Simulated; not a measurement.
# K2Al2Si2O8, r2SCAN: a self-consistent calculation at fixed positions

Program: an electronic-structure code (development build), plane waves with its own PAW datasets. The cell is a slab in vacuum. It was generated, and needn't be a real material.

## Input

Lengths are in Å, energies in eV and positions fractional. Keys for the starting density, mixing and convergence are left out.

```yaml
crystal:
  lattice:
    - [5.073891, 0.0, 0.0]
    - [-2.417471, 4.432705, 0.0]
    - [0.0, 0.0, 18.589962]
  atoms:
    - { symbol: K, position: [0.938542, 0.94611, 0.434659] }
    - { symbol: K, position: [0.978602, 0.961182, 0.186753] }
    - { symbol: Al, position: [0.279685, 0.610847, 0.336966] }
    - { symbol: Al, position: [0.638413, 0.308135, 0.099691] }
    - { symbol: Si, position: [0.334959, 0.671772, 0.041288] }
    - { symbol: Si, position: [0.613459, 0.295818, 0.284596] }
    - { symbol: O, position: [0.368562, 0.975194, 0.066117] }
    - { symbol: O, position: [0.345178, 0.331912, 0.308266] }
    - { symbol: O, position: [0.997378, 0.378012, 0.076825] }
    - { symbol: O, position: [0.565243, 0.980491, 0.311329] }
    - { symbol: O, position: [0.600307, 0.591752, 0.076974] }
    - { symbol: O, position: [0.929867, 0.582043, 0.312849] }
    - { symbol: O, position: [0.268676, 0.610149, 0.435291] }
    - { symbol: O, position: [0.616093, 0.298722, 0.200361] }
kpoints:
  mp_grid: { grid: [4, 4, 1], shift: [0.0, 0.5, 0.0] }
magnetization:
  spin_polarized: false
scf:
  occupations: { method: methfessel_paxton, width: 0.0625 }
  lower_state_search: "off"
hamiltonian:
  pseudopotentials: { kind: paw }
  xc: r2scan
basis:
  ecutwfc: 500
```

## Result

- Free energy: -10005.7365 eV per cell, -714.6955 eV per atom (its zero depends on the PAW datasets)
- Energy extrapolated to zero smearing: -10005.7349 eV per cell
- Valence electrons: 80
- k-points at the start of the run: 8
- Spin: not polarised

Electrons near each atom are the smooth valence density's integral over a sphere (radii in Å: K 1.40, Al 1.40, Si 1.40, O 0.95). The spheres may overlap, only waves up to 11 Å⁻¹ are summed, and the values aren't ionic charges.

| Atom | Electrons |
|---|---|
| K 1 | 7.81 |
| K 2 | 7.83 |
| Al 3 | 4.36 |
| Al 4 | 5.02 |
| Si 5 | 5.59 |
| Si 6 | 8.28 |
| O 7 | 5.99 |
| O 8 | 6.05 |
| O 9 | 5.81 |
| O 10 | 5.96 |
| O 11 | 5.92 |
| O 12 | 5.91 |
| O 13 | 5.55 |
| O 14 | 5.94 |

Long-wave Fourier components of the smooth valence density, as the integral over the cell of the density times exp(-iG·r), in electrons:

| h k l | d, Å | Re | Im |
|---|---|---|---|
| 0 0 1 | 18.590 | 4.65 | -53.2 |
| 0 0 2 | 9.295 | -3.51 | -1.09 |
| 0 0 3 | 6.197 | 7.74 | -17.8 |
| 0 0 4 | 4.647 | -2.22 | -13.2 |
| 1 0 0 | 4.455 | -1.19 | 0.18 |
| 0 1 0 | 4.433 | -1.20 | 0.21 |
| 1 -1 0 | 4.352 | -0.18 | -2.97 |
| 1 0 1 | 4.332 | -2.69 | 4.79 |
| 1 0 -1 | 4.332 | -9.33 | 1.09 |
| 0 1 1 | 4.312 | -6.10 | -4.79 |
| 0 1 -1 | 4.312 | 1.70 | -5.28 |
| 1 -1 1 | 4.238 | -9.82 | -5.32 |
| 1 -1 -1 | 4.238 | 2.40 | -4.63 |
| 1 0 2 | 4.017 | 8.04 | -5.88 |

This state isn't known to be the ground state.
